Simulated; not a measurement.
# Cs2Co2Br6, r2SCAN: a self-consistent calculation at fixed positions

Program: an electronic-structure code (development build), plane waves with its own PAW datasets. The cell is a known structure type with other elements put in, at an estimated volume. It was generated, and needn't be a real material.

## Input

Lengths are in Å, energies in eV and positions fractional. Keys for the starting density, mixing and convergence are left out.

```yaml
crystal:
  lattice:
    - [7.575998, 0.0, 0.0]
    - [-3.787999, 6.561009, 0.0]
    - [0.0, 0.0, 6.344802]
  atoms:
    - { symbol: Cs, position: [0.3333, 0.6667, 0.75] }
    - { symbol: Cs, position: [0.6666, 0.3333, 0.25] }
    - { symbol: Co, position: [0.0, 0.0, 0.0] }
    - { symbol: Co, position: [0.0, 0.0, 0.5] }
    - { symbol: Br, position: [0.1545, 0.8455, 0.25] }
    - { symbol: Br, position: [0.309, 0.1545, 0.75] }
    - { symbol: Br, position: [0.1545, 0.309, 0.25] }
    - { symbol: Br, position: [0.8455, 0.1545, 0.75] }
    - { symbol: Br, position: [0.691, 0.8455, 0.25] }
    - { symbol: Br, position: [0.8455, 0.691, 0.75] }
kpoints:
  mp_grid: { grid: [3, 3, 3], shift: [0.0, 0.0, 0.0] }
magnetization:
  spin_polarized: false
scf:
  occupations: { method: fermi_dirac }
  lower_state_search: "off"
hamiltonian:
  pseudopotentials: { kind: paw }
  xc: r2scan
basis:
  ecutwfc: 500
```

## Result

- Free energy: -38401.9930 eV per cell, -3840.1993 eV per atom (its zero depends on the PAW datasets)
- Energy extrapolated to zero smearing: -38401.8191 eV per cell
- Valence electrons: 94
- k-points at the start of the run: 8
- Spin: not polarised

Electrons near each atom are the smooth valence density's integral over a sphere (radii in Å: Cs 1.40, Co 1.39, Br 1.40). The spheres may overlap, only waves up to 11 Å⁻¹ are summed, and the values aren't ionic charges.

| Atom | Electrons |
|---|---|
| Cs 1 | 6.68 |
| Cs 2 | 6.68 |
| Co 3 | 16.26 |
| Co 4 | 16.26 |
| Br 5 | 6.12 |
| Br 6 | 6.12 |
| Br 7 | 6.12 |
| Br 8 | 6.12 |
| Br 9 | 6.12 |
| Br 10 | 6.12 |

Long-wave Fourier components of the smooth valence density, as its integral over the cell times exp(-iG·r), in electrons:

| h k l | d, Å | Re | Im |
|---|---|---|---|
| 0 1 0 | 6.561 | 33.6 | 0.00 |
| 1 0 0 | 6.561 | 33.6 | 0.00 |
| 1 -1 0 | 6.561 | 33.6 | 0.00 |
| 0 1 1 | 4.561 | -2.31 | 0.00 |
| 0 1 -1 | 4.561 | 2.31 | 0.00 |
| 1 0 1 | 4.561 | 2.31 | 0.00 |
| 1 0 -1 | 4.561 | -2.31 | 0.00 |
| 1 -1 1 | 4.561 | -2.31 | 0.00 |
| 1 -1 -1 | 4.561 | 2.31 | 0.00 |
| 1 1 0 | 3.788 | 28.5 | 0.00 |
| 1 -2 0 | 3.788 | 28.5 | 0.00 |
| 2 -1 0 | 3.788 | 28.5 | 0.01 |
| 0 2 0 | 3.280 | 12.8 | 0.00 |
| 2 0 0 | 3.280 | 12.8 | 0.00 |

This state isn't known to be the ground state.
